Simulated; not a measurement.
# Ni2SnMn, a composed functional with spin-orbit coupling: a self-consistent calculation at fixed positions

Program: an electronic-structure code (development build), plane waves with its own PAW datasets. The cell is strained, with displaced atoms. It was generated, and needn't be a real material.

## Input

Lengths are in Å, energies in eV and positions fractional. Keys for the starting density, mixing and convergence are left out.

```yaml
crystal:
  lattice:
    - [0.00555, 3.037673, 3.041004]
    - [3.013427, 0.004872, 3.041681]
    - [3.040261, 3.065184, -0.021961]
  atoms:
    - { symbol: Ni, position: [0.21531, 0.350014, 0.239221], spin: 2, spin_axis: [0.70421, 0.70998, -0.00509] }
    - { symbol: Ni, position: [0.746333, 0.743846, 0.761346], spin: 2, spin_axis: [0.70421, 0.70998, -0.00509] }
    - { symbol: Sn, position: [0.471327, 0.472388, 0.529041] }
    - { symbol: Mn, position: [0.033848, 0.99909, 0.950374], spin: 4.5, spin_axis: [0.70421, 0.70998, -0.00509] }
kpoints:
  mp_grid: { grid: [5, 5, 5], shift: [0, 0, 0] }
magnetization:
  noncollinear: true
  spin_orbit: true
scf:
  occupations: { method: fermi_dirac }
hamiltonian:
  pseudopotentials: { kind: paw_fr }
  xc:
    exchange: pbe
    correlation: pbe
    exx: { coeff: 0.144, omega: 0.279 }
basis:
  ecutwfc: 420
```

## Result

- Free energy: -21602.1017 eV per cell, -5400.5254 eV per atom (its zero depends on the PAW datasets)
- Energy extrapolated to zero smearing: -21602.0727 eV per cell
- Valence electrons: 65
- k-points at the start of the run: 125
- Spin: spinor wavefunctions
- Total spin moment of the cell: about (3.1, 3.1, 0.0) μB

Electrons near each atom are the smooth valence density's integral over a sphere (radii in Å: Ni 1.38, Sn 1.40, Mn 1.40). The spheres may overlap, only waves up to 11 Å⁻¹ are summed, and the values aren't ionic charges. The spin moments are the program's own, under a smooth weight round each atom that overlaps its neighbours', so an atom can show some of a neighbour's spin and they needn't add up to the total.

| Atom | Electrons | Spin moment (x, y, z), μB |
|---|---|---|
| Ni 1 | 17.92 | 0.23, 0.23, 0.00 |
| Ni 2 | 17.83 | 0.19, 0.19, 0.00 |
| Sn 3 | 12.59 | -0.02, -0.02, 0.00 |
| Mn 4 | 14.38 | 2.60, 2.62, -0.02 |

Long-wave Fourier components of the smooth valence density, as its integral over the cell times exp(-iG·r), in electrons:

| h k l | d, Å | Re | Im |
|---|---|---|---|
| 0 0 1 | 3.542 | 3.70 | 5.18 |
| 1 1 1 | 3.508 | 6.94 | -1.24 |
| 0 1 0 | 3.500 | -6.99 | 1.29 |
| 1 0 0 | 3.499 | 4.79 | -3.70 |
| 1 1 0 | 3.052 | -8.42 | 5.41 |
| 1 0 1 | 3.049 | -8.33 | -2.21 |
| 0 1 1 | 3.024 | -7.25 | 11.0 |
| 0 1 -1 | 2.165 | 32.8 | -6.38 |
| 1 1 2 | 2.159 | 35.0 | -0.73 |
| 1 0 -1 | 2.156 | 34.5 | 0.70 |
| 2 1 1 | 2.149 | 35.5 | -0.16 |
| 1 2 1 | 2.141 | 30.6 | -6.04 |
| 1 -1 0 | 2.136 | 31.8 | 6.43 |
| 1 1 -1 | 1.848 | -3.84 | -4.81 |

This state isn't known to be the ground state.
